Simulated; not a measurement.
# FeO2H, a composed functional: a self-consistent calculation at fixed positions

Program: an electronic-structure code (development build), plane waves with its own PAW datasets. The cell is a known structure type with other elements put in, at an estimated volume. It was generated, and needn't be a real material.

## Input

Lengths are in Å, energies in eV and positions fractional. Keys for the starting density, mixing and convergence are left out.

```yaml
crystal:
  lattice:
    - [2.99346954, 0.0, 0.0]
    - [-1.49673477, 2.59242086, 0.0]
    - [-1.49673477, 0.86413691, 4.47831696]
  atoms:
    - { symbol: Fe, position: [0.0, 0.0, 0.0], spin: -3.0 }
    - { symbol: O, position: [0.6075, 0.3925, 0.8225], spin: 0.6 }
    - { symbol: O, position: [0.4246, 0.5754, 0.2738], spin: 0.6 }
    - { symbol: H, position: [0.4903, 0.5097, 0.4709], spin: 0.6 }
kpoints:
  mp_grid: { grid: [7, 7, 4], shift: [0, 0, 0] }
magnetization:
  spin_polarized: true
scf:
  occupations: { method: gaussian, width: 0.0896 }
hamiltonian:
  pseudopotentials: { kind: paw }
  xc:
    exchange: pbe
    correlation: pbe
    exx: { coeff: 0.11, omega: 0.168 }
basis:
  ecutwfc: 420
```

## Result

- Free energy: -5629.6525 eV per cell, -1407.4131 eV per atom (its zero depends on the PAW datasets)
- Energy extrapolated to zero smearing: -5629.6525 eV per cell
- Valence electrons: 29
- k-points at the start of the run: 60
- Spin: collinear
- Total spin moment of the cell: about -5.0 μB

Electrons near each atom are the smooth valence density's integral over a sphere (radii in Å: Fe 1.40, O 0.95, H 0.66). The spheres may overlap, only waves up to 11 Å⁻¹ are summed, and the values aren't ionic charges. The spin moments are the program's own, from other spheres that don't overlap.

| Atom | Electrons | Spin moment, μB |
|---|---|---|
| Fe 1 | 16.06 | -3.84 |
| O 2 | 5.83 | -0.37 |
| O 3 | 5.99 | -0.09 |
| H 4 | 1.33 | 0.00 |

Long-wave Fourier components of the smooth valence density, as the integral over the cell of the density times exp(-iG·r), in electrons:

| h k l | d, Å | Re | Im |
|---|---|---|---|
| 0 0 1 | 4.478 | 14.1 | -0.66 |
| 0 1 0 | 2.546 | 2.97 | -0.66 |
| 1 0 0 | 2.546 | 2.97 | 0.66 |
| 1 -1 -1 | 2.546 | 2.97 | -0.66 |
| 1 0 -1 | 2.419 | 13.2 | 0.59 |
| 0 1 1 | 2.419 | 13.2 | -0.59 |
| 1 -1 0 | 2.419 | 13.2 | -0.59 |
| 0 0 2 | 2.239 | 4.02 | 4.00 |
| 0 1 -1 | 2.052 | 5.03 | -1.79 |
| 1 0 1 | 2.052 | 5.03 | 1.79 |
| 1 -1 -2 | 2.052 | 5.03 | -1.79 |
| 0 1 2 | 1.866 | 12.2 | -2.71 |
| 1 0 -2 | 1.866 | 12.2 | 2.71 |
| 1 -1 1 | 1.866 | 12.2 | -2.71 |

This state isn't known to be the ground state. A hybrid can settle in a wrong state on a partly filled d or f shell, so these values are doubtful.
